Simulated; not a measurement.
# Fe2CoGeS4, BLYP: a self-consistent calculation at fixed positions

Program: an electronic-structure code (development build), plane waves with its own PAW datasets. The cell is a known structure type with other elements put in, at an estimated volume. It was generated, and needn't be a real material.

## Input

Lengths are in Å, energies in eV and positions fractional. Keys for the starting density, mixing and convergence are left out.

```yaml
crystal:
  lattice:
    - [0.0, 5.340198, 0.0]
    - [5.340198, 0.0, 0.0]
    - [2.670099, 2.670099, -5.269998]
  atoms:
    - { symbol: Fe, position: [0.75, 0.25, 0.5] }
    - { symbol: Fe, position: [0.25, 0.75, 0.5] }
    - { symbol: Co, position: [0.0, 0.0, 0.0] }
    - { symbol: Ge, position: [0.5, 0.5, 0.0] }
    - { symbol: S, position: [0.1345, 0.1345, 0.249] }
    - { symbol: S, position: [0.8655, 0.3835, 0.751] }
    - { symbol: S, position: [0.6165, 0.6165, 0.249] }
    - { symbol: S, position: [0.3835, 0.8655, 0.751] }
kpoints:
  mp_grid: { grid: [4, 4, 4], shift: [0.0, 0.0, 0.0] }
magnetization:
  spin_polarized: false
scf:
  occupations: { method: fermi_dirac }
  lower_state_search: "off"
hamiltonian:
  pseudopotentials: { kind: paw }
  xc: blyp
basis:
  ecutwfc: 420
```

## Result

- Free energy: -22042.8690 eV per cell, -2755.3586 eV per atom (its zero depends on the PAW datasets)
- Energy extrapolated to zero smearing: -22042.6702 eV per cell
- Valence electrons: 87
- k-points at the start of the run: 13
- Spin: not polarised

Electrons near each atom are the smooth valence density's integral over a sphere (radii in Å: Fe 1.40, Co 1.39, Ge 1.40, S 1.32). The spheres may overlap, only waves up to 11 Å⁻¹ are summed, and the values aren't ionic charges.

| Atom | Electrons |
|---|---|
| Fe 1 | 15.74 |
| Fe 2 | 15.74 |
| Co 3 | 16.55 |
| Ge 4 | 13.39 |
| S 5 | 5.49 |
| S 6 | 5.49 |
| S 7 | 5.49 |
| S 8 | 5.49 |

Long-wave Fourier components of the smooth valence density, as its integral over the cell times exp(-iG·r), in electrons:

| h k l | d, Å | Re | Im |
|---|---|---|---|
| 0 0 1 | 5.270 | -0.95 | 0.00 |
| 0 1 0 | 4.764 | 2.55 | 0.00 |
| 0 1 1 | 4.764 | 2.55 | 0.00 |
| 1 0 0 | 4.764 | 2.55 | 0.00 |
| 1 0 1 | 4.764 | 2.55 | 0.00 |
| 1 1 1 | 3.776 | -0.90 | 0.00 |
| 1 -1 0 | 3.776 | -0.90 | 0.00 |
| 1 1 0 | 3.070 | 45.6 | -10.8 |
| 1 1 2 | 3.070 | 45.6 | 10.8 |
| 1 -1 1 | 3.070 | 45.6 | -10.8 |
| 1 -1 -1 | 3.070 | 45.6 | 10.8 |
| 0 1 2 | 2.935 | 3.41 | 0.00 |
| 0 1 -1 | 2.935 | 3.41 | 0.00 |
| 1 0 2 | 2.935 | 3.41 | 0.00 |

This state isn't known to be the ground state.
